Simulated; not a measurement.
# Cu2O6C2H4, PBE: a self-consistent calculation at fixed positions

Program: an electronic-structure code (development build), plane waves with its own PAW datasets. The cell comes from a database entry, at a slightly scaled volume.

## Input

Lengths are in Å, energies in eV and positions fractional. Keys for the starting density, mixing and convergence are left out.

```yaml
crystal:
  lattice:
    - [3.253423, 0.0, 0.0]
    - [0.0, 5.931449, 0.0]
    - [-1.48059, 0.0, 7.08408]
  atoms:
    - { symbol: Cu, position: [0.5, 0.5, 0.5] }
    - { symbol: Cu, position: [0.5, 0.0, 0.5] }
    - { symbol: O, position: [0.106, 0.75, 0.4409] }
    - { symbol: O, position: [0.894, 0.25, 0.5591] }
    - { symbol: O, position: [0.4246, 0.4397, 0.2293] }
    - { symbol: O, position: [0.5754, 0.9397, 0.7707] }
    - { symbol: O, position: [0.5754, 0.5603, 0.7707] }
    - { symbol: O, position: [0.4246, 0.0603, 0.2293] }
    - { symbol: C, position: [0.4161, 0.25, 0.1517] }
    - { symbol: C, position: [0.5839, 0.75, 0.8483] }
    - { symbol: H, position: [0.399762, 0.25, 0.002705] }
    - { symbol: H, position: [0.600238, 0.75, 0.997295] }
    - { symbol: H, position: [0.048, 0.75, 0.317] }
    - { symbol: H, position: [0.952, 0.25, 0.683] }
kpoints:
  mp_grid: { grid: [6, 3, 3], shift: [0.0, 0.5, 0.0] }
magnetization:
  spin_polarized: false
scf:
  occupations: { method: fermi_dirac }
  lower_state_search: "off"
hamiltonian:
  pseudopotentials: { kind: paw }
  xc: pbe
basis:
  ecutwfc: 420
```

## Result

- Free energy: -17215.6792 eV per cell, -1229.6914 eV per atom (its zero depends on the PAW datasets)
- Energy extrapolated to zero smearing: -17215.5605 eV per cell
- Valence electrons: 86
- k-points at the start of the run: 20
- Spin: not polarised

Electrons near each atom are the smooth valence density's integral over a sphere (radii in Å: Cu 1.40, O 0.95, C 1.06, H 0.66). The spheres may overlap, only waves up to 11 Å⁻¹ are summed, and the values aren't ionic charges.

| Atom | Electrons |
|---|---|
| Cu 1 | 19.02 |
| Cu 2 | 19.02 |
| O 3 | 5.93 |
| O 4 | 5.93 |
| O 5 | 5.96 |
| O 6 | 5.96 |
| O 7 | 5.96 |
| O 8 | 5.96 |
| C 9 | 5.64 |
| C 10 | 5.64 |
| H 11 | 0.90 |
| H 12 | 0.90 |
| H 13 | 1.33 |
| H 14 | 1.33 |

Long-wave Fourier components of the smooth valence density, as its integral over the cell times exp(-iG·r), in electrons:

| h k l | d, Å | Re | Im |
|---|---|---|---|
| 0 0 1 | 7.084 | -38.3 | 0.00 |
| 0 1 1 | 4.548 | -7.37 | 0.00 |
| 0 1 -1 | 4.548 | 7.37 | 0.00 |
| 0 0 2 | 3.542 | 18.6 | 0.00 |
| 1 0 0 | 3.185 | -42.7 | 0.00 |
| 1 0 -1 | 3.156 | 29.3 | 0.00 |
| 0 1 2 | 3.041 | -12.7 | 0.00 |
| 0 1 -2 | 3.041 | 12.7 | 0.00 |
| 0 2 0 | 2.966 | 26.4 | 0.00 |
| 1 1 0 | 2.806 | -0.04 | 0.00 |
| 1 -1 0 | 2.806 | 0.04 | 0.00 |
| 1 1 -1 | 2.786 | -18.7 | 0.00 |
| 1 -1 -1 | 2.786 | 18.7 | 0.00 |
| 0 2 1 | 2.736 | -21.2 | 0.00 |

This state isn't known to be the ground state.
